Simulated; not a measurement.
# Ga3H3SnBaSi2Ca2, a composed functional: a self-consistent calculation at fixed positions

Program: an electronic-structure code (development build), plane waves with its own PAW datasets. The cell is a stack of two films. It was generated, and needn't be a real material.

## Input

Lengths are in Å, energies in eV and positions fractional. Keys for the starting density, mixing and convergence are left out.

```yaml
crystal:
  lattice:
    - [5.121669, -0.023763, -0.003798]
    - [-0.02025, 4.502765, 0.050387]
    - [-0.008607, 0.134005, 11.716091]
  atoms:
    - { symbol: Ga, position: [0.053291, 0.526533, 0.076033] }
    - { symbol: H, position: [0.352216, 0.542429, 0.060186] }
    - { symbol: Sn, position: [0.952179, 0.020544, 0.183598] }
    - { symbol: Ba, position: [0.485583, 0.455277, 0.329102] }
    - { symbol: H, position: [0.078124, 0.619848, 0.569109] }
    - { symbol: H, position: [0.135538, 0.097377, 0.843983] }
    - { symbol: Si, position: [0.605906, 0.091288, 0.658031] }
    - { symbol: Si, position: [0.597128, 0.634634, 0.933711] }
    - { symbol: Ga, position: [0.654513, 0.618359, 0.563951] }
    - { symbol: Ga, position: [0.729127, 0.099392, 0.8358] }
    - { symbol: Ca, position: [0.136776, 0.063558, 0.487389] }
    - { symbol: Ca, position: [0.165396, 0.60127, 0.754483] }
kpoints:
  mp_grid: { grid: [4, 4, 2], shift: [0.0, 0.0, 0.5] }
magnetization:
  spin_polarized: false
scf:
  occupations: { method: fermi_dirac }
  lower_state_search: "off"
hamiltonian:
  pseudopotentials: { kind: paw }
  xc: { exchange: { pbe: 0.85, rpw86: 0.15 }, correlation: pbesol }
basis:
  ecutwfc: 420
```

## Result

- Free energy: -28362.7661 eV per cell, -2363.5638 eV per atom (its zero depends on the PAW datasets)
- Energy extrapolated to zero smearing: -28362.6837 eV per cell
- Valence electrons: 94
- k-points at the start of the run: 16
- Spin: not polarised

Electrons near each atom are the smooth valence density's integral over a sphere (radii in Å: Ga 1.40, H 0.66, Sn 1.40, Ba 1.40, Si 1.40, Ca 1.40). The spheres may overlap, only waves up to 11 Å⁻¹ are summed, and the values aren't ionic charges.

| Atom | Electrons |
|---|---|
| Ga 1 | 12.13 |
| H 2 | 0.68 |
| Sn 3 | 12.30 |
| Ba 4 | 7.40 |
| H 5 | 0.64 |
| H 6 | 0.59 |
| Si 7 | 3.45 |
| Si 8 | 3.02 |
| Ga 9 | 12.04 |
| Ga 10 | 12.15 |
| Ca 11 | 8.44 |
| Ca 12 | 8.39 |

Long-wave Fourier components of the smooth valence density, as its integral over the cell times exp(-iG·r), in electrons:

| h k l | d, Å | Re | Im |
|---|---|---|---|
| 0 0 1 | 11.714 | -0.08 | 3.84 |
| 0 0 2 | 5.857 | -1.08 | -9.75 |
| 1 0 0 | 5.122 | 12.7 | 8.29 |
| 1 0 -1 | 4.695 | 22.3 | 11.6 |
| 1 0 1 | 4.690 | 7.62 | -9.91 |
| 0 1 0 | 4.502 | -4.07 | 2.06 |
| 0 1 1 | 4.234 | -2.67 | -4.17 |
| 0 1 -1 | 4.171 | 3.37 | -3.53 |
| 0 0 3 | 3.905 | -22.3 | -2.34 |
| 1 0 -2 | 3.858 | 0.81 | 12.7 |
| 1 0 2 | 3.853 | -2.91 | -16.6 |
| 0 1 2 | 3.609 | 0.81 | 15.5 |
| 0 1 -2 | 3.531 | -20.8 | -4.46 |
| 1 -1 0 | 3.397 | 5.67 | 9.83 |

This state isn't known to be the ground state.
